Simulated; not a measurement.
# S4Ag2Ni2, PBE +U: a self-consistent calculation at fixed positions

Program: an electronic-structure code (development build), plane waves with its own PAW datasets. The cell is a known structure type with other elements put in, at an estimated volume. It was generated, and needn't be a real material.

## Input

Lengths are in Å, energies in eV and positions fractional. Keys for the starting density, mixing and convergence are left out.

```yaml
crystal:
  lattice:
    - [0.0, 0.0, 5.4004531]
    - [6.25052467, 0.0, 0.0]
    - [3.12526284, 5.41545484, -2.70022705]
  symmetry: { detect: false, time_reversal: true }
  atoms:
    - { symbol: S, position: [0.865, 0.085, 0.23] }
    - { symbol: S, position: [0.635, 0.915, 0.77] }
    - { symbol: S, position: [0.135, 0.315, 0.77] }
    - { symbol: S, position: [0.365, 0.685, 0.23] }
    - { symbol: Ag, position: [0.28, 0.72, 0.56] }
    - { symbol: Ag, position: [0.72, 0.28, 0.44] }
    - { symbol: Ni, position: [0.0, 0.0, 0.0], spin: 2.0 }
    - { symbol: Ni, position: [0.5, 0.0, 0.0], spin: 2.0 }
kpoints:
  mp_grid: { grid: [4, 4, 4], shift: [0.0, 0.0, 0.0] }
magnetization:
  spin_polarized: true
  magnetic_field: -2.75
scf:
  occupations: { method: fermi_dirac, width: 0.0449 }
  lower_state_search: standard
hamiltonian:
  pseudopotentials: { kind: paw }
  xc: pbe
  hubbard:
    projectors: all-electron-ortho-atomic
    sites: [{ species: Ni, l: d, u: 6.1, j: 0.82 }]
basis:
  ecutwfc: 420
```

## Result

- Free energy: -30464.2745 eV per cell, -3808.0343 eV per atom (its zero depends on the PAW datasets)
- Energy extrapolated to zero smearing: -30464.2592 eV per cell
- Valence electrons: 98
- k-points at the start of the run: 36
- Spin: collinear
- Total spin moment of the cell: about -0.1 μB

Electrons near each atom are the smooth valence density's integral over a sphere (radii in Å: S 1.32, Ag 1.40, Ni 1.38). The spheres may overlap, only waves up to 11 Å⁻¹ are summed, and the values aren't ionic charges. The spin moments are the program's own, from other spheres that don't overlap.

| Atom | Electrons | Spin moment, μB |
|---|---|---|
| S 1 | 5.37 | -0.02 |
| S 2 | 5.37 | -0.01 |
| S 3 | 5.37 | -0.01 |
| S 4 | 5.37 | -0.01 |
| Ag 5 | 17.97 | 0.01 |
| Ag 6 | 17.97 | 0.01 |
| Ni 7 | 17.88 | 1.21 |
| Ni 8 | 17.87 | -1.28 |

Long-wave Fourier components of the smooth valence density, as its integral over the cell times exp(-iG·r), in electrons:

| h k l | d, Å | Re | Im |
|---|---|---|---|
| 0 0 1 | 5.415 | 4.16 | 0.00 |
| 0 1 1 | 5.414 | 30.6 | -0.01 |
| 0 1 0 | 5.414 | 30.6 | 0.00 |
| 1 0 -1 | 4.833 | -5.92 | 0.02 |
| 1 0 0 | 4.833 | -5.93 | 0.00 |
| 1 1 0 | 4.087 | 29.8 | 0.04 |
| 1 -1 -1 | 4.087 | 29.8 | -0.01 |
| 1 -1 -2 | 3.262 | -24.8 | -11.2 |
| 1 1 -1 | 3.262 | -24.8 | 11.3 |
| 1 1 1 | 3.262 | -24.8 | -11.2 |
| 1 -1 0 | 3.262 | -24.8 | 11.2 |
| 0 1 2 | 3.126 | 39.3 | -0.02 |
| 0 1 -1 | 3.126 | 39.3 | 0.00 |
| 0 2 1 | 3.125 | 44.6 | 0.01 |

This state isn't known to be the ground state.
